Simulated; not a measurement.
# O12Ta2Y2Ba4, LDA: a self-consistent calculation at fixed positions

Program: an electronic-structure code (development build), plane waves with its own PAW datasets. The cell is strained, with displaced atoms. It was generated, and needn't be a real material.

## Input

Lengths are in Å, energies in eV and positions fractional. Keys for the starting density, mixing and convergence are left out.

```yaml
crystal:
  lattice:
    - [-2.940019, 2.934807, 4.18906]
    - [5.874385, 0.018722, -0.017184]
    - [2.977462, 8.81729, -4.171735]
  atoms:
    - { symbol: O, position: [0.165217, 0.248217, 0.129881] }
    - { symbol: O, position: [0.645278, 0.255336, 0.625051] }
    - { symbol: O, position: [0.120354, 0.732983, 0.121369] }
    - { symbol: O, position: [0.597889, 0.720237, 0.620143] }
    - { symbol: O, position: [0.335704, 0.745746, 0.354852] }
    - { symbol: O, position: [0.85133, 0.770014, 0.847361] }
    - { symbol: O, position: [0.359537, 0.262567, 0.376881] }
    - { symbol: O, position: [0.870378, 0.250164, 0.881503] }
    - { symbol: Ta, position: [0.263111, 0.503357, 0.247839] }
    - { symbol: Ta, position: [0.771542, 0.506761, 0.742941] }
    - { symbol: O, position: [0.415434, 0.299562, 0.862284] }
    - { symbol: O, position: [0.877483, 0.26686, 0.367029] }
    - { symbol: O, position: [0.109059, 0.736461, 0.61982] }
    - { symbol: O, position: [0.599921, 0.72437, 0.138022] }
    - { symbol: "Y", position: [0.014022, 0.986121, 0.001608] }
    - { symbol: "Y", position: [0.515566, 0.00733, 0.512119] }
    - { symbol: Ba, position: [0.119197, 0.238673, 0.632626] }
    - { symbol: Ba, position: [0.63379, 0.258176, 0.115751] }
    - { symbol: Ba, position: [0.388125, 0.745991, 0.874577] }
    - { symbol: Ba, position: [0.894491, 0.768572, 0.36752] }
kpoints:
  mp_grid: { grid: [4, 4, 2], shift: [0.5, 0.5, 0.0] }
magnetization:
  spin_polarized: false
scf:
  occupations: { method: fermi_dirac }
  lower_state_search: "off"
hamiltonian:
  pseudopotentials: { kind: paw }
  xc: lda
basis:
  ecutwfc: 420
```

## Result

- Free energy: -56671.7836 eV per cell, -2833.5892 eV per atom (its zero depends on the PAW datasets)
- Energy extrapolated to zero smearing: -56671.7836 eV per cell
- Valence electrons: 160
- k-points at the start of the run: 16
- Spin: not polarised

Electrons near each atom are the smooth valence density's integral over a sphere (radii in Å: O 0.95, Ta 1.40, Y 1.40, Ba 1.40). The spheres may overlap, only waves up to 11 Å⁻¹ are summed, and the values aren't ionic charges.

| Atom | Electrons |
|---|---|
| O 1 | 5.71 |
| O 2 | 5.76 |
| O 3 | 5.76 |
| O 4 | 5.72 |
| O 5 | 5.70 |
| O 6 | 5.72 |
| O 7 | 5.72 |
| O 8 | 5.68 |
| Ta 9 | 12.10 |
| Ta 10 | 11.83 |
| O 11 | 5.70 |
| O 12 | 5.68 |
| O 13 | 5.75 |
| O 14 | 5.76 |
| Y 15 | 9.47 |
| Y 16 | 9.66 |
| Ba 17 | 7.39 |
| Ba 18 | 7.38 |
| Ba 19 | 7.39 |
| Ba 20 | 7.39 |

Long-wave Fourier components of the smooth valence density, as the integral over the cell of the density times exp(-iG·r), in electrons:

| h k l | d, Å | Re | Im |
|---|---|---|---|
| 0 0 1 | 9.598 | -0.35 | 0.48 |
| 1 0 0 | 5.038 | -0.25 | -0.53 |
| 0 1 1 | 5.018 | -0.02 | 0.78 |
| 1 -1 0 | 5.010 | 1.15 | -0.45 |
| 1 -1 -1 | 4.818 | -1.98 | 0.52 |
| 1 0 1 | 4.812 | -11.1 | -0.97 |
| 0 0 2 | 4.799 | -8.04 | -2.80 |
| 0 1 0 | 4.792 | -7.69 | 0.85 |
| 1 0 -1 | 4.176 | 31.0 | -0.68 |
| 0 1 2 | 4.168 | 30.7 | -1.87 |
| 1 -1 1 | 4.141 | 29.5 | 0.18 |
| 1 -1 -2 | 3.834 | -0.50 | -2.84 |
| 1 0 2 | 3.816 | -1.10 | 1.76 |
| 0 1 -1 | 3.804 | -0.74 | -0.14 |

This state isn't known to be the ground state.
